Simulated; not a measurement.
# Te4Bi2As, r2SCAN: a self-consistent calculation at fixed positions

Program: an electronic-structure code (development build), plane waves with its own PAW datasets. The cell is a known structure type with other elements put in, at an estimated volume. It was generated, and needn't be a real material.

## Input

Lengths are in Å, energies in eV and positions fractional. Keys for the starting density, mixing and convergence are left out.

```yaml
crystal:
  lattice:
    - [4.342265, 0.0, 0.0]
    - [-2.171133, 3.760513, 0.0]
    - [-2.171133, 1.253504, 13.256763]
  atoms:
    - { symbol: Te, position: [0.289, 0.711, 0.867] }
    - { symbol: Te, position: [0.711, 0.289, 0.133] }
    - { symbol: Bi, position: [0.425, 0.575, 0.275] }
    - { symbol: Bi, position: [0.575, 0.425, 0.725] }
    - { symbol: As, position: [0.0, 0.0, 0.0] }
    - { symbol: Te, position: [0.136, 0.864, 0.408] }
    - { symbol: Te, position: [0.864, 0.136, 0.592] }
kpoints:
  mp_grid: { grid: [5, 5, 2], shift: [0.0, 0.0, 0.0] }
magnetization:
  spin_polarized: false
scf:
  occupations: { method: fermi_dirac }
  lower_state_search: "off"
hamiltonian:
  pseudopotentials: { kind: paw }
  xc: r2scan
basis:
  ecutwfc: 500
```

## Result

- Free energy: -57666.2017 eV per cell, -8238.0288 eV per atom (its zero depends on the PAW datasets)
- Energy extrapolated to zero smearing: -57666.1402 eV per cell
- Valence electrons: 109
- k-points at the start of the run: 18
- Spin: not polarised

Electrons near each atom are the smooth valence density's integral over a sphere (radii in Å: Te 1.40, Bi 1.40, As 1.40). The spheres may overlap, only waves up to 11 Å⁻¹ are summed, and the values aren't ionic charges.

| Atom | Electrons |
|---|---|
| Te 1 | 14.05 |
| Te 2 | 14.05 |
| Bi 3 | 12.74 |
| Bi 4 | 12.74 |
| As 5 | 13.65 |
| Te 6 | 14.05 |
| Te 7 | 14.05 |

Long-wave Fourier components of the smooth valence density, as its integral over the cell times exp(-iG·r), in electrons:

| h k l | d, Å | Re | Im |
|---|---|---|---|
| 0 0 1 | 13.257 | 4.94 | 0.00 |
| 0 0 2 | 6.628 | -2.22 | 0.00 |
| 0 0 3 | 4.419 | 6.26 | 0.00 |
| 0 1 0 | 3.744 | 3.38 | 0.00 |
| 1 0 0 | 3.744 | 3.38 | 0.00 |
| 1 -1 -1 | 3.744 | 3.38 | 0.00 |
| 0 1 -1 | 3.517 | -3.33 | 0.00 |
| 1 0 1 | 3.517 | -3.33 | 0.00 |
| 1 -1 -2 | 3.517 | -3.33 | 0.00 |
| 1 0 -2 | 3.400 | -5.05 | 0.00 |
| 1 -1 1 | 3.400 | -5.05 | 0.00 |
| 0 1 2 | 3.400 | -5.05 | 0.00 |
| 0 0 4 | 3.314 | -9.07 | 0.00 |
| 0 1 -2 | 3.136 | 64.3 | 0.00 |

This state isn't known to be the ground state.
